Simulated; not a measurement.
# Pr2Na2Se4, PBE +U: a self-consistent calculation at fixed positions

Program: an electronic-structure code (development build), plane waves with its own PAW datasets. The cell is a known structure type with other elements put in, at an estimated volume. It was generated, and needn't be a real material.

## Input

Lengths are in Å, energies in eV and positions fractional. Keys for the starting density, mixing and convergence are left out.

```yaml
crystal:
  lattice:
    - [2.06032488, 3.56858555, 0.0]
    - [-4.12064975, 7.13717109, 0.0]
    - [0.0, -2.3790567, 7.17226953]
  atoms:
    - { symbol: Pr, position: [0.5, 0.25, 0.5], spin: 2.0 }
    - { symbol: Pr, position: [0.5, 0.75, 0.5], spin: 2.0 }
    - { symbol: Na, position: [0.0, 0.0, 0.0], spin: 0.0 }
    - { symbol: Na, position: [0.0, 0.5, 0.0], spin: 0.0 }
    - { symbol: Se, position: [0.23618, 0.11809, 0.70854], spin: 0.0 }
    - { symbol: Se, position: [0.23618, 0.61809, 0.70854], spin: 0.0 }
    - { symbol: Se, position: [0.76382, 0.38191, 0.29146], spin: 0.0 }
    - { symbol: Se, position: [0.76382, 0.88191, 0.29146], spin: 0.0 }
kpoints:
  mp_grid: { grid: [5, 3, 3], shift: [0.0, 0.0, 0.5] }
magnetization:
  spin_polarized: true
scf:
  occupations: { method: gaussian, width: 0.0117 }
hamiltonian:
  pseudopotentials: { kind: paw }
  xc: pbe
  hubbard:
    projectors: all-electron-ortho-atomic
    sites: [{ species: Pr, l: f, u_eff: 2.99 }]
total_charge: -2
basis:
  ecutwfc: 420
```

## Result

- Free energy: -38710.0677 eV per cell, -4838.7585 eV per atom (its zero depends on the PAW datasets)
- Energy extrapolated to zero smearing: -38710.0676 eV per cell
- Valence electrons: 110
- k-points at the start of the run: 23
- Spin: collinear
- Total spin moment of the cell: about 5.2 μB

Electrons near each atom are the smooth valence density's integral over a sphere (radii in Å: Pr 1.40, Na 1.40, Se 1.40). The spheres may overlap, only waves up to 11 Å⁻¹ are summed, and the values aren't ionic charges. The spin moments are the program's own, from other spheres that don't overlap.

| Atom | Electrons | Spin moment, μB |
|---|---|---|
| Pr 1 | 10.74 | 2.26 |
| Pr 2 | 10.74 | 2.26 |
| Na 3 | 8.27 | 0.01 |
| Na 4 | 8.27 | 0.01 |
| Se 5 | 15.30 | 0.00 |
| Se 6 | 15.30 | 0.00 |
| Se 7 | 15.30 | 0.00 |
| Se 8 | 15.30 | 0.00 |

Long-wave Fourier components of the smooth valence density, as its integral over the cell times exp(-iG·r), in electrons:

| h k l | d, Å | Re | Im |
|---|---|---|---|
| 0 0 1 | 7.172 | -20.7 | 0.00 |
| 0 0 2 | 3.586 | -14.0 | 0.00 |
| 0 2 0 | 3.521 | 4.33 | 0.00 |
| 1 0 0 | 3.521 | 4.33 | 0.00 |
| 1 2 -1 | 3.521 | 4.34 | 0.00 |
| 0 2 -1 | 3.387 | -19.4 | 0.00 |
| 1 2 0 | 3.387 | -19.4 | 0.00 |
| 1 0 -1 | 3.387 | -19.3 | 0.00 |
| 0 2 1 | 2.974 | 65.3 | 0.00 |
| 1 0 1 | 2.974 | 65.4 | 0.00 |
| 1 2 -2 | 2.974 | 65.3 | 0.00 |
| 0 2 -2 | 2.747 | 20.1 | 0.00 |
| 1 2 1 | 2.747 | 20.1 | 0.00 |
| 1 0 -2 | 2.747 | 20.1 | 0.00 |

This state isn't known to be the ground state. An open f shell has many self-consistent states, and a run often ends in a higher one.
